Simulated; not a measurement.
# SrSn2Ga2, PBE: a self-consistent calculation at fixed positions

Program: an electronic-structure code (development build), plane waves with its own PAW datasets. The cell is a known structure type with other elements put in, then strained and with its atoms displaced. It was generated, and needn't be a real material.

## Input

Lengths are in Å, energies in eV and positions fractional. Keys for the starting density, mixing and convergence are left out.

```yaml
crystal:
  lattice:
    - [-0.077226, 4.726492, -0.003012]
    - [4.656711, -0.077226, 0.159462]
    - [2.089476, 2.328415, -5.780446]
  atoms:
    - { symbol: Sr, position: [0.002831, 0.058858, 0.966975] }
    - { symbol: Sn, position: [0.334286, 0.366627, 0.270317] }
    - { symbol: Sn, position: [0.61411, 0.644087, 0.691116] }
    - { symbol: Ga, position: [0.71577, 0.252167, 0.528753] }
    - { symbol: Ga, position: [0.219028, 0.774924, 0.479945] }
kpoints:
  mp_grid: { grid: [4, 4, 3], shift: [0.5, 0.5, 0.5] }
magnetization:
  spin_polarized: false
scf:
  occupations: { method: fermi_dirac, width: 0.0469 }
  lower_state_search: "off"
hamiltonian:
  pseudopotentials: { kind: paw }
  xc: pbe
basis:
  ecutwfc: 420
```

## Result

- Free energy: -23158.8717 eV per cell, -4631.7743 eV per atom (its zero depends on the PAW datasets)
- Energy extrapolated to zero smearing: -23158.8620 eV per cell
- Valence electrons: 64
- k-points at the start of the run: 24
- Spin: not polarised

Electrons near each atom are the smooth valence density's integral over a sphere (radii in Å: Sr 1.40, Sn 1.40, Ga 1.40). The spheres may overlap, only waves up to 11 Å⁻¹ are summed, and the values aren't ionic charges.

| Atom | Electrons |
|---|---|
| Sr 1 | 7.98 |
| Sn 2 | 12.36 |
| Sn 3 | 12.51 |
| Ga 4 | 12.23 |
| Ga 5 | 12.14 |

Long-wave Fourier components of the smooth valence density, as its integral over the cell times exp(-iG·r), in electrons:

| h k l | d, Å | Re | Im |
|---|---|---|---|
| 0 0 1 | 5.848 | -21.2 | 1.52 |
| 0 1 0 | 4.423 | -6.04 | -2.06 |
| 1 0 0 | 4.381 | -7.06 | -2.35 |
| 1 0 1 | 4.380 | -8.64 | -2.83 |
| 0 1 1 | 4.221 | -4.13 | -2.29 |
| 1 -1 0 | 3.369 | 3.96 | -0.24 |
| 1 1 1 | 3.260 | 2.89 | 1.64 |
| 0 1 -1 | 3.093 | 14.8 | -4.71 |
| 1 0 -1 | 3.008 | 22.1 | 0.25 |
| 1 0 2 | 3.007 | 23.4 | 8.54 |
| 1 -1 1 | 2.983 | 17.3 | 5.82 |
| 0 0 2 | 2.924 | 7.40 | -2.51 |
| 1 1 0 | 2.908 | 19.0 | 0.09 |
| 0 1 2 | 2.891 | 14.6 | 3.82 |

This state isn't known to be the ground state.
